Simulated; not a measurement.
# Cu2O2, r2SCAN: a self-consistent calculation at fixed positions

Program: an electronic-structure code (development build), plane waves with its own PAW datasets. The cell is a known structure type with other elements put in, at an estimated volume. It was generated, and needn't be a real material.

## Input

Lengths are in Å, energies in eV and positions fractional. Keys for the starting density, mixing and convergence are left out.

```yaml
crystal:
  lattice:
    - [4.23893334, 2.11946667, 2.11946667]
    - [2.11946667, 4.23893334, 2.11946667]
    - [2.11946667, 2.11946667, 4.23893334]
  atoms:
    - { symbol: Cu, position: [0.0, 0.0, 0.0], spin: -1.57 }
    - { symbol: Cu, position: [0.5, 0.5, 0.5], spin: -1.57 }
    - { symbol: O, position: [0.25, 0.25, 0.25], spin: 0.6 }
    - { symbol: O, position: [0.75, 0.75, 0.75], spin: 0.6 }
kpoints:
  mp_grid: { grid: [7, 7, 7], shift: [0.0, 0.0, 0.0] }
magnetization:
  spin_polarized: true
scf:
  occupations: { method: fermi_dirac }
hamiltonian:
  pseudopotentials: { kind: paw }
  xc: r2scan
basis:
  ecutwfc: 500
```

## Result

- Free energy: -14396.8015 eV per cell, -3599.2004 eV per atom (its zero depends on the PAW datasets)
- Valence electrons: 50
- Spin: collinear
- Total spin moment of the cell: about -1.9 μB

Electrons near each atom are the smooth valence density's integral over a sphere (radii in Å: Cu 1.40, O 0.95). The spheres may overlap, only waves up to 11 Å⁻¹ are summed, and the values aren't ionic charges. The spin moments are the program's own, from other spheres that don't overlap.

| Atom | Electrons | Spin moment, μB |
|---|---|---|
| Cu 1 | 18.57 | -0.62 |
| Cu 2 | 18.57 | -0.62 |
| O 3 | 5.66 | -0.35 |
| O 4 | 5.66 | -0.35 |

Long-wave Fourier components of the smooth valence density, as its integral over the cell times exp(-iG·r), in electrons:

| h k l | d, Å | Re | Im |
|---|---|---|---|
| 0 1 1 | 2.447 | 18.5 | 0.00 |
| 1 0 1 | 2.447 | 18.5 | 0.00 |
| 1 1 0 | 2.447 | 18.5 | 0.00 |
| 2 2 2 | 2.447 | 18.5 | 0.00 |
| 1 1 2 | 2.119 | 30.3 | 0.00 |
| 1 2 1 | 2.119 | 30.3 | 0.00 |
| 2 1 1 | 2.119 | 30.3 | 0.00 |
| 3 2 3 | 1.499 | 20.9 | 0.00 |
| 0 1 -1 | 1.499 | 20.8 | 0.00 |
| 1 0 -1 | 1.499 | 20.8 | 0.00 |
| 1 -1 0 | 1.499 | 20.8 | 0.00 |
| 2 3 3 | 1.499 | 20.9 | 0.00 |
| 3 3 2 | 1.499 | 20.9 | 0.00 |
| 0 0 2 | 1.278 | 11.6 | 0.00 |

This state isn't known to be the ground state.
